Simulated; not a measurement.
# Sr2S2Fe2F2, r2SCAN +U: a self-consistent calculation at fixed positions

Program: an electronic-structure code (development build), plane waves with its own PAW datasets. The cell is a known structure type with other elements put in, at an estimated volume. It was generated, and needn't be a real material.

## Input

Lengths are in Å, energies in eV and positions fractional. Keys for the starting density, mixing and convergence are left out.

```yaml
crystal:
  lattice:
    - [3.975854, 0.0, 0.0]
    - [0.0, 3.975854, 0.0]
    - [0.0, 0.0, 8.702458]
  atoms:
    - { symbol: Sr, position: [0.25, 0.25, 0.1677] }
    - { symbol: Sr, position: [0.75, 0.75, 0.8323] }
    - { symbol: S, position: [0.25, 0.25, 0.6648] }
    - { symbol: S, position: [0.75, 0.75, 0.3352] }
    - { symbol: Fe, position: [0.25, 0.75, 0.0], spin: 4.0 }
    - { symbol: Fe, position: [0.75, 0.25, 0.0], spin: 4.0 }
    - { symbol: F, position: [0.25, 0.75, 0.5] }
    - { symbol: F, position: [0.75, 0.25, 0.5] }
kpoints:
  mp_grid: { grid: [5, 5, 2], shift: [0.0, 0.0, 0.0] }
magnetization:
  spin_polarized: true
scf:
  occupations: { method: fermi_dirac, width: 0.0385 }
hamiltonian:
  pseudopotentials: { kind: paw }
  xc: r2scan
  hubbard:
    projectors: all-electron-ortho-atomic
    sites:
      - { species: Fe, l: d, u_eff: 5.34 }
      - { species: F, l: p, u_eff: 0.0 }
    v: [{ species: [Fe, F], l: [d, p], v: 1.6, r_cut: 5.221 }]
basis:
  ecutwfc: 500
```

## Result

- Free energy: -19498.6764 eV per cell, -2437.3345 eV per atom (its zero depends on the PAW datasets)
- Energy extrapolated to zero smearing: -19498.6633 eV per cell
- Valence electrons: 78
- k-points at the start of the run: 12
- Spin: collinear
- Total spin moment of the cell: about 9.5 μB

Electrons near each atom are the smooth valence density's integral over a sphere (radii in Å: Sr 1.40, S 1.32, Fe 1.40, F 0.96). The spheres may overlap, only waves up to 11 Å⁻¹ are summed, and the values aren't ionic charges. The spin moments are the program's own, from other spheres that don't overlap.

| Atom | Electrons | Spin moment, μB |
|---|---|---|
| Sr 1 | 8.42 | 0.09 |
| Sr 2 | 8.42 | 0.09 |
| S 3 | 4.93 | 0.81 |
| S 4 | 4.93 | 0.81 |
| Fe 5 | 15.72 | 2.89 |
| Fe 6 | 15.72 | 2.89 |
| F 7 | 6.58 | 0.41 |
| F 8 | 6.58 | 0.41 |

Long-wave Fourier components of the smooth valence density, as its integral over the cell times exp(-iG·r), in electrons:

| h k l | d, Å | Re | Im |
|---|---|---|---|
| 0 0 1 | 8.703 | 20.0 | 0.00 |
| 0 0 2 | 4.351 | 28.9 | 0.00 |
| 0 1 1 | 3.616 | -3.85 | 0.00 |
| 0 1 -1 | 3.616 | 3.85 | 0.00 |
| 1 0 1 | 3.616 | -3.85 | 0.00 |
| 1 0 -1 | 3.616 | 3.85 | 0.00 |
| 0 1 2 | 2.935 | -11.8 | 0.00 |
| 0 1 -2 | 2.935 | 11.8 | 0.00 |
| 1 0 2 | 2.935 | -11.8 | 0.00 |
| 1 0 -2 | 2.935 | 11.8 | 0.00 |
| 0 0 3 | 2.901 | 7.69 | 0.00 |
| 1 1 0 | 2.811 | 19.6 | 0.00 |
| 1 -1 0 | 2.811 | -19.6 | 0.00 |
| 1 1 1 | 2.675 | 9.11 | 0.00 |

This state isn't known to be the ground state.
